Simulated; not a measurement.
# La2Co4B4, PBE: a self-consistent calculation at fixed positions

Program: an electronic-structure code (development build), plane waves with its own PAW datasets. The cell is strained, with displaced atoms. It was generated, and needn't be a real material.

## Input

Lengths are in Å, energies in eV and positions fractional. Keys for the starting density, mixing and convergence are left out.

```yaml
crystal:
  lattice:
    - [-1.858089, 1.760684, 5.150486]
    - [3.683172, 0.025735, -0.020792]
    - [0.051469, 7.194244, -0.03541]
  atoms:
    - { symbol: La, position: [0.011234, 0.012186, 0.994392] }
    - { symbol: La, position: [0.002142, 0.979736, 0.486122] }
    - { symbol: Co, position: [0.4903, 0.299157, 0.637883] }
    - { symbol: Co, position: [0.477071, 0.199814, 0.126601] }
    - { symbol: Co, position: [0.486266, 0.733155, 0.864225] }
    - { symbol: Co, position: [0.507104, 0.753218, 0.373658] }
    - { symbol: B, position: [0.758045, 0.331994, 0.298235] }
    - { symbol: B, position: [0.752041, 0.382701, 0.826803] }
    - { symbol: B, position: [0.231633, 0.596219, 0.193445] }
    - { symbol: B, position: [0.244414, 0.592312, 0.685304] }
kpoints:
  mp_grid: { grid: [4, 5, 3], shift: [0.5, 0.5, 0.0] }
magnetization:
  spin_polarized: false
scf:
  occupations: { method: fermi_dirac }
  lower_state_search: "off"
hamiltonian:
  pseudopotentials: { kind: paw }
  xc: pbe
basis:
  ecutwfc: 420
```

## Result

- Free energy: -33629.1662 eV per cell, -3362.9166 eV per atom (its zero depends on the PAW datasets)
- Energy extrapolated to zero smearing: -33629.0415 eV per cell
- Valence electrons: 102
- k-points at the start of the run: 30
- Spin: not polarised

Electrons near each atom are the smooth valence density's integral over a sphere (radii in Å: La 1.40, Co 1.39, B 1.15). The spheres may overlap, only waves up to 11 Å⁻¹ are summed, and the values aren't ionic charges.

| Atom | Electrons |
|---|---|
| La 1 | 8.39 |
| La 2 | 8.37 |
| Co 3 | 16.94 |
| Co 4 | 16.87 |
| Co 5 | 16.93 |
| Co 6 | 16.84 |
| B 7 | 2.60 |
| B 8 | 2.59 |
| B 9 | 2.65 |
| B 10 | 2.72 |

Long-wave Fourier components of the smooth valence density, as its integral over the cell times exp(-iG·r), in electrons:

| h k l | d, Å | Re | Im |
|---|---|---|---|
| 0 0 1 | 6.812 | 0.49 | 0.71 |
| 1 0 0 | 5.149 | -45.1 | -4.39 |
| 1 0 1 | 4.942 | 0.80 | -4.21 |
| 1 0 -1 | 3.589 | -0.64 | -0.23 |
| 1 -1 0 | 3.480 | 8.57 | 1.12 |
| 0 1 0 | 3.455 | 4.11 | 0.77 |
| 0 0 2 | 3.406 | 0.65 | 1.28 |
| 1 0 2 | 3.385 | 7.22 | 0.97 |
| 0 1 1 | 3.248 | 4.02 | -10.1 |
| 1 -1 1 | 3.222 | -4.93 | 4.02 |
| 1 -1 -1 | 2.989 | -4.30 | -6.69 |
| 0 1 -1 | 2.938 | 4.04 | 5.27 |
| 2 0 1 | 2.714 | -1.51 | 4.23 |
| 0 1 2 | 2.591 | -34.3 | 0.64 |

This state isn't known to be the ground state.
